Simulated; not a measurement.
# Th4Te4, r2SCAN: a self-consistent calculation at fixed positions

Program: an electronic-structure code (development build), plane waves with its own PAW datasets. The cell is strained, with displaced atoms. It was generated, and needn't be a real material.

## Input

Lengths are in Å, energies in eV and positions fractional. Keys for the starting density, mixing and convergence are left out.

```yaml
crystal:
  lattice:
    - [7.74787, 0.092349, -0.108804]
    - [0.092349, 7.671039, -0.043727]
    - [-0.054402, -0.021863, 3.823494]
  atoms:
    - { symbol: Th, position: [0.029754, 0.019746, 0.98878] }
    - { symbol: Th, position: [0.023709, 0.464147, 0.010309] }
    - { symbol: Th, position: [0.489931, 0.046229, 0.02691] }
    - { symbol: Th, position: [0.464337, 0.524554, 0.961994] }
    - { symbol: Te, position: [0.263818, 0.264215, 0.517732] }
    - { symbol: Te, position: [0.245224, 0.761259, 0.518764] }
    - { symbol: Te, position: [0.734012, 0.303342, 0.42323] }
    - { symbol: Te, position: [0.705463, 0.727587, 0.590782] }
kpoints:
  mp_grid: { grid: [3, 3, 5], shift: [0.0, 0.0, 0.0] }
magnetization:
  spin_polarized: false
scf:
  occupations: { method: fermi_dirac }
  lower_state_search: "off"
hamiltonian:
  pseudopotentials: { kind: paw }
  xc: r2scan
basis:
  ecutwfc: 500
```

## Result

- Free energy: -80964.3309 eV per cell, -10120.5414 eV per atom (its zero depends on the PAW datasets)
- Energy extrapolated to zero smearing: -80964.2576 eV per cell
- Valence electrons: 112
- k-points at the start of the run: 23
- Spin: not polarised

Electrons near each atom are the smooth valence density's integral over a sphere (radii in Å: Th 1.40, Te 1.40). The spheres may overlap, only waves up to 11 Å⁻¹ are summed, and the values aren't ionic charges.

| Atom | Electrons |
|---|---|
| Th 1 | 8.56 |
| Th 2 | 8.64 |
| Th 3 | 8.59 |
| Th 4 | 8.73 |
| Te 5 | 14.47 |
| Te 6 | 14.34 |
| Te 7 | 14.31 |
| Te 8 | 14.28 |

Long-wave Fourier components of the smooth valence density, as its integral over the cell times exp(-iG·r), in electrons:

| h k l | d, Å | Re | Im |
|---|---|---|---|
| 1 0 0 | 7.744 | -6.38 | -6.73 |
| 0 1 0 | 7.669 | -7.27 | -4.05 |
| 1 1 0 | 5.515 | 0.79 | -7.58 |
| 1 -1 0 | 5.386 | 1.72 | -2.39 |
| 2 0 0 | 3.872 | -21.4 | -7.73 |
| 0 2 0 | 3.834 | -21.1 | 3.63 |
| 0 0 1 | 3.822 | -19.3 | 3.94 |
| 2 1 0 | 3.490 | 10.4 | -2.39 |
| 1 2 0 | 3.469 | 3.74 | 5.01 |
| 1 0 -1 | 3.466 | 2.04 | 1.36 |
| 0 1 -1 | 3.436 | 15.2 | -1.93 |
| 2 -1 0 | 3.424 | -0.36 | 1.04 |
| 0 1 1 | 3.406 | -6.37 | -2.91 |
| 1 -2 0 | 3.404 | 5.24 | -5.23 |

This state isn't known to be the ground state.
